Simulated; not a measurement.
# Cs4F8O2Te2, PBE: a self-consistent calculation at fixed positions

Program: an electronic-structure code (development build), plane waves with its own PAW datasets. The cell is strained, with displaced atoms. It was generated, and needn't be a real material.

## Input

Lengths are in Å, energies in eV and positions fractional. Keys for the starting density, mixing and convergence are left out.

```yaml
crystal:
  lattice:
    - [6.815272, 0.002928, -0.027332]
    - [3.404435, -7.423363, -0.061018]
    - [0.029274, -0.046386, -7.432547]
  atoms:
    - { symbol: Cs, position: [0.555419, 0.871893, 0.753728] }
    - { symbol: Cs, position: [0.435245, 0.122466, 0.250741] }
    - { symbol: F, position: [0.116666, 0.228175, 0.965551] }
    - { symbol: F, position: [0.891146, 0.781987, 0.441683] }
    - { symbol: F, position: [0.332897, 0.782629, 0.050897] }
    - { symbol: F, position: [0.676498, 0.214824, 0.555082] }
    - { symbol: F, position: [0.891641, 0.782591, 0.053547] }
    - { symbol: F, position: [0.116032, 0.217833, 0.555133] }
    - { symbol: F, position: [0.676072, 0.208072, 0.939514] }
    - { symbol: F, position: [0.335445, 0.777495, 0.444852] }
    - { symbol: Cs, position: [0.258527, 0.505008, 0.753935] }
    - { symbol: Cs, position: [0.7579, 0.484068, 0.247886] }
    - { symbol: O, position: [0.771157, 0.461985, 0.740729] }
    - { symbol: O, position: [0.226536, 0.546788, 0.261827] }
    - { symbol: Te, position: [0.885649, 0.216725, 0.738573] }
    - { symbol: Te, position: [0.096685, 0.7841, 0.253655] }
kpoints:
  mp_grid: { grid: [3, 3, 3], shift: [0.0, 0.5, 0.5] }
magnetization:
  spin_polarized: false
scf:
  occupations: { method: fermi_dirac }
  lower_state_search: "off"
hamiltonian:
  pseudopotentials: { kind: paw }
  xc: pbe
basis:
  ecutwfc: 420
```

## Result

- Free energy: -44253.9794 eV per cell, -2765.8737 eV per atom (its zero depends on the PAW datasets)
- Energy extrapolated to zero smearing: -44253.9794 eV per cell
- Valence electrons: 136
- k-points at the start of the run: 14
- Spin: not polarised

Electrons near each atom are the smooth valence density's integral over a sphere (radii in Å: Cs 1.40, F 0.96, O 0.95, Te 1.40). The spheres may overlap, only waves up to 11 Å⁻¹ are summed, and the values aren't ionic charges.

| Atom | Electrons |
|---|---|
| Cs 1 | 6.69 |
| Cs 2 | 6.69 |
| F 3 | 6.65 |
| F 4 | 6.73 |
| F 5 | 6.67 |
| F 6 | 6.72 |
| F 7 | 6.70 |
| F 8 | 6.70 |
| F 9 | 6.69 |
| F 10 | 6.68 |
| Cs 11 | 6.68 |
| Cs 12 | 6.68 |
| O 13 | 5.69 |
| O 14 | 5.75 |
| Te 15 | 14.47 |
| Te 16 | 14.66 |

Long-wave Fourier components of the smooth valence density, as its integral over the cell times exp(-iG·r), in electrons:

| h k l | d, Å | Re | Im |
|---|---|---|---|
| 0 0 1 | 7.432 | -1.28 | -0.59 |
| 0 1 0 | 7.424 | 1.23 | 0.08 |
| 1 0 0 | 6.196 | 18.1 | 0.57 |
| 1 1 0 | 6.192 | 17.8 | 0.74 |
| 0 1 1 | 5.286 | 35.8 | 0.21 |
| 0 1 -1 | 5.220 | -34.7 | 0.80 |
| 1 1 1 | 4.787 | 19.3 | 1.79 |
| 1 0 1 | 4.764 | -22.2 | -2.97 |
| 1 0 -1 | 4.755 | 20.7 | 1.64 |
| 1 1 -1 | 4.728 | -22.9 | -1.02 |
| 1 -1 0 | 4.007 | -22.5 | 0.67 |
| 1 2 0 | 4.003 | -22.4 | 1.28 |
| 0 0 2 | 3.716 | -10.4 | -0.99 |
| 0 2 0 | 3.712 | -46.2 | -0.19 |

This state isn't known to be the ground state.
